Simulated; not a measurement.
# PtK2Br5Cl, PBE: a self-consistent calculation at fixed positions

Program: an electronic-structure code (development build), plane waves with its own PAW datasets. The cell is a crystal's, with a point defect. It was generated, and needn't be a real material.

## Input

Lengths are in Å, energies in eV and positions fractional. Keys for the starting density, mixing and convergence are left out.

```yaml
crystal:
  lattice:
    - [-0.002426, 5.275281, 5.276737]
    - [5.285656, 0.000375, 5.273935]
    - [5.287027, 5.27385, -0.000995]
  atoms:
    - { symbol: Pt, position: [0.016641, 0.002181, 0.995568] }
    - { symbol: K, position: [0.226214, 0.266935, 0.252073] }
    - { symbol: K, position: [0.73768, 0.75329, 0.731559] }
    - { symbol: Br, position: [0.752215, 0.235281, 0.251774] }
    - { symbol: Br, position: [0.23329, 0.765499, 0.238604] }
    - { symbol: Cl, position: [0.256596, 0.746265, 0.78064] }
    - { symbol: Br, position: [0.736103, 0.253862, 0.745668] }
    - { symbol: Br, position: [0.256473, 0.217498, 0.769197] }
    - { symbol: Br, position: [0.733817, 0.750566, 0.24219] }
kpoints:
  mp_grid: { grid: [3, 3, 3], shift: [0.0, 0.0, 0.0] }
magnetization:
  spin_polarized: false
scf:
  occupations: { method: fermi_dirac }
  lower_state_search: "off"
hamiltonian:
  pseudopotentials: { kind: paw }
  xc: pbe
basis:
  ecutwfc: 420
```

## Result

- Free energy: -30602.5017 eV per cell, -3400.2780 eV per atom (its zero depends on the PAW datasets)
- Energy extrapolated to zero smearing: -30602.4969 eV per cell
- Valence electrons: 78
- k-points at the start of the run: 14
- Spin: not polarised

Electrons near each atom are the smooth valence density's integral over a sphere (radii in Å: Pt 1.40, K 1.40, Br 1.40, Cl 1.28). The spheres may overlap, only waves up to 11 Å⁻¹ are summed, and the values aren't ionic charges.

| Atom | Electrons |
|---|---|
| Pt 1 | 16.79 |
| K 2 | 7.77 |
| K 3 | 7.78 |
| Br 4 | 6.01 |
| Br 5 | 6.08 |
| Cl 6 | 6.13 |
| Br 7 | 5.97 |
| Br 8 | 6.11 |
| Br 9 | 5.97 |

Long-wave Fourier components of the smooth valence density, as its integral over the cell times exp(-iG·r), in electrons:

| h k l | d, Å | Re | Im |
|---|---|---|---|
| 1 0 0 | 6.098 | 15.2 | -1.75 |
| 0 0 1 | 6.096 | 17.0 | 0.55 |
| 1 1 1 | 6.095 | 17.6 | -1.04 |
| 0 1 0 | 6.094 | 17.0 | 0.27 |
| 0 1 1 | 5.288 | 11.1 | 1.45 |
| 1 1 0 | 5.276 | 11.6 | -3.19 |
| 1 0 1 | 5.274 | 11.6 | -6.52 |
| 1 0 -1 | 3.736 | 15.7 | -1.77 |
| 1 -1 0 | 3.735 | 15.6 | -0.09 |
| 1 1 2 | 3.734 | 16.0 | 1.92 |
| 1 2 1 | 3.733 | 16.0 | -2.07 |
| 2 1 1 | 3.731 | 16.5 | -3.28 |
| 0 1 -1 | 3.729 | 17.0 | -0.73 |
| 1 -1 -1 | 3.188 | 8.58 | -0.88 |

This state isn't known to be the ground state.
